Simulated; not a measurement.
# Na5SMnO2, PBE +U: a self-consistent calculation at fixed positions

Program: an electronic-structure code (development build), plane waves with its own PAW datasets. The cell is a known structure type with other elements put in, at an estimated volume. It was generated, and needn't be a real material.

## Input

Lengths are in Å, energies in eV and positions fractional. Keys for the starting density, mixing and convergence are left out.

```yaml
crystal:
  lattice:
    - [4.666113, 0.0, 0.0]
    - [0.0, 4.666113, 0.0]
    - [0.0, 0.0, 8.175365]
  atoms:
    - { symbol: Na, position: [0.0, 0.0, 0.5] }
    - { symbol: S, position: [0.5, 0.5, 0.5] }
    - { symbol: Na, position: [0.0, 0.5, 0.2558] }
    - { symbol: Na, position: [0.5, 0.0, 0.2558] }
    - { symbol: Na, position: [0.0, 0.5, 0.7442] }
    - { symbol: Na, position: [0.5, 0.0, 0.7442] }
    - { symbol: Mn, position: [0.0, 0.0, 0.0], spin: 4.5 }
    - { symbol: O, position: [0.0, 0.0, 0.2187] }
    - { symbol: O, position: [0.0, 0.0, 0.7813] }
kpoints:
  mp_grid: { grid: [4, 4, 3], shift: [0.5, 0.5, 0.5] }
magnetization:
  spin_polarized: true
scf:
  occupations: { method: fermi_dirac }
hamiltonian:
  pseudopotentials: { kind: paw }
  xc: pbe
  hubbard:
    sites: [{ species: Mn, l: d, u_eff: 1.16 }]
    projectors: all-electron-ortho-atomic
basis:
  ecutwfc: 420
```

## Result

- Free energy: -13372.5492 eV per cell, -1485.8388 eV per atom (its zero depends on the PAW datasets)
- Energy extrapolated to zero smearing: -13372.5458 eV per cell
- Valence electrons: 78
- k-points at the start of the run: 6
- Spin: collinear
- Total spin moment of the cell: about 4.0 μB

Electrons near each atom are the smooth valence density's integral over a sphere (radii in Å: Na 1.40, S 1.32, Mn 1.40, O 0.95). The spheres may overlap, only waves up to 11 Å⁻¹ are summed, and the values aren't ionic charges. The spin moments are the program's own, from other spheres that don't overlap.

| Atom | Electrons | Spin moment, μB |
|---|---|---|
| Na 1 | 8.34 | 0.00 |
| S 2 | 5.23 | -0.01 |
| Na 3 | 8.34 | 0.00 |
| Na 4 | 8.34 | 0.00 |
| Na 5 | 8.34 | 0.00 |
| Na 6 | 8.34 | 0.00 |
| Mn 7 | 15.03 | 3.10 |
| O 8 | 5.70 | 0.06 |
| O 9 | 5.70 | 0.06 |

Eigenvalues of the Hubbard occupation matrices (spin up; spin down):

- Mn 7 3d: 0.68 0.99 1.00 1.00 1.00; 0.01 0.01 0.14 0.14 0.41

Long-wave Fourier components of the smooth valence density, as its integral over the cell times exp(-iG·r), in electrons:

| h k l | d, Å | Re | Im |
|---|---|---|---|
| 0 0 1 | 8.175 | 1.15 | 0.00 |
| 0 1 0 | 4.666 | 26.8 | 0.00 |
| 1 0 0 | 4.666 | 26.8 | 0.00 |
| 0 0 2 | 4.088 | -15.9 | 0.00 |
| 0 1 1 | 4.053 | 10.7 | 0.00 |
| 0 1 -1 | 4.053 | 10.7 | 0.00 |
| 1 0 1 | 4.053 | 10.7 | 0.00 |
| 1 0 -1 | 4.053 | 10.7 | 0.00 |
| 1 1 0 | 3.299 | 2.94 | 0.00 |
| 1 -1 0 | 3.299 | 2.94 | 0.00 |
| 0 1 2 | 3.075 | 5.71 | 0.00 |
| 0 1 -2 | 3.075 | 5.71 | 0.00 |
| 1 0 2 | 3.075 | 5.71 | 0.00 |
| 1 0 -2 | 3.075 | 5.71 | 0.00 |

This state isn't known to be the ground state.
